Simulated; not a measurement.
# Cu2Al2S4, LDA: a self-consistent calculation at fixed positions

Program: an electronic-structure code (development build), plane waves with its own PAW datasets. The cell is strained, with displaced atoms. It was generated, and needn't be a real material.

## Input

Lengths are in Å, energies in eV and positions fractional. Keys for the starting density, mixing and convergence are left out.

```yaml
crystal:
  lattice:
    - [-0.171436, 5.222682, 0.135249]
    - [5.42573, -0.171436, 0.098264]
    - [2.530939, 2.393204, -5.154061]
  atoms:
    - { symbol: Cu, position: [0.021416, 0.040982, 0.021536] }
    - { symbol: Cu, position: [0.692631, 0.204965, 0.475891] }
    - { symbol: Al, position: [0.536059, 0.538311, 0.000445] }
    - { symbol: Al, position: [0.244998, 0.778512, 0.505827] }
    - { symbol: S, position: [0.447337, 0.446887, 0.708409] }
    - { symbol: S, position: [0.688834, 0.155966, 0.194823] }
    - { symbol: S, position: [0.89948, 0.863749, 0.735036] }
    - { symbol: S, position: [0.106335, 0.656258, 0.234452] }
kpoints:
  mp_grid: { grid: [4, 4, 4], shift: [0.5, 0.5, 0.5] }
magnetization:
  spin_polarized: false
scf:
  occupations: { method: fermi_dirac, width: 0.0564 }
  lower_state_search: "off"
hamiltonian:
  pseudopotentials: { kind: paw }
  xc: lda
basis:
  ecutwfc: 420
```

## Result

- Free energy: -17619.4151 eV per cell, -2202.4269 eV per atom (its zero depends on the PAW datasets)
- Energy extrapolated to zero smearing: -17619.4151 eV per cell
- Valence electrons: 68
- k-points at the start of the run: 32
- Spin: not polarised

Electrons near each atom are the smooth valence density's integral over a sphere (radii in Å: Cu 1.40, Al 1.40, S 1.32). The spheres may overlap, only waves up to 11 Å⁻¹ are summed, and the values aren't ionic charges.

| Atom | Electrons |
|---|---|
| Cu 1 | 19.02 |
| Cu 2 | 19.04 |
| Al 3 | 2.46 |
| Al 4 | 2.43 |
| S 5 | 5.45 |
| S 6 | 6.16 |
| S 7 | 5.60 |
| S 8 | 5.41 |

Long-wave Fourier components of the smooth valence density, as the integral over the cell of the density times exp(-iG·r), in electrons:

| h k l | d, Å | Re | Im |
|---|---|---|---|
| 0 0 1 | 5.263 | 0.44 | -4.74 |
| 0 1 0 | 4.893 | 18.7 | -16.9 |
| 1 0 0 | 4.770 | 10.6 | 14.9 |
| 0 1 1 | 4.740 | 6.46 | 5.87 |
| 1 0 1 | 4.574 | 23.4 | -18.5 |
| 1 -1 0 | 3.884 | 0.11 | -0.70 |
| 1 1 1 | 3.636 | 3.12 | -18.1 |
| 1 -1 -1 | 3.142 | 27.7 | -8.01 |
| 1 -1 1 | 3.108 | 28.3 | 14.2 |
| 1 1 0 | 3.084 | 30.5 | 12.5 |
| 0 1 -1 | 2.998 | 14.0 | 12.5 |
| 1 0 -1 | 2.984 | 17.4 | -11.6 |
| 1 1 2 | 2.907 | 20.2 | -7.10 |
| 0 1 2 | 2.893 | 19.8 | -20.1 |

This state isn't known to be the ground state.
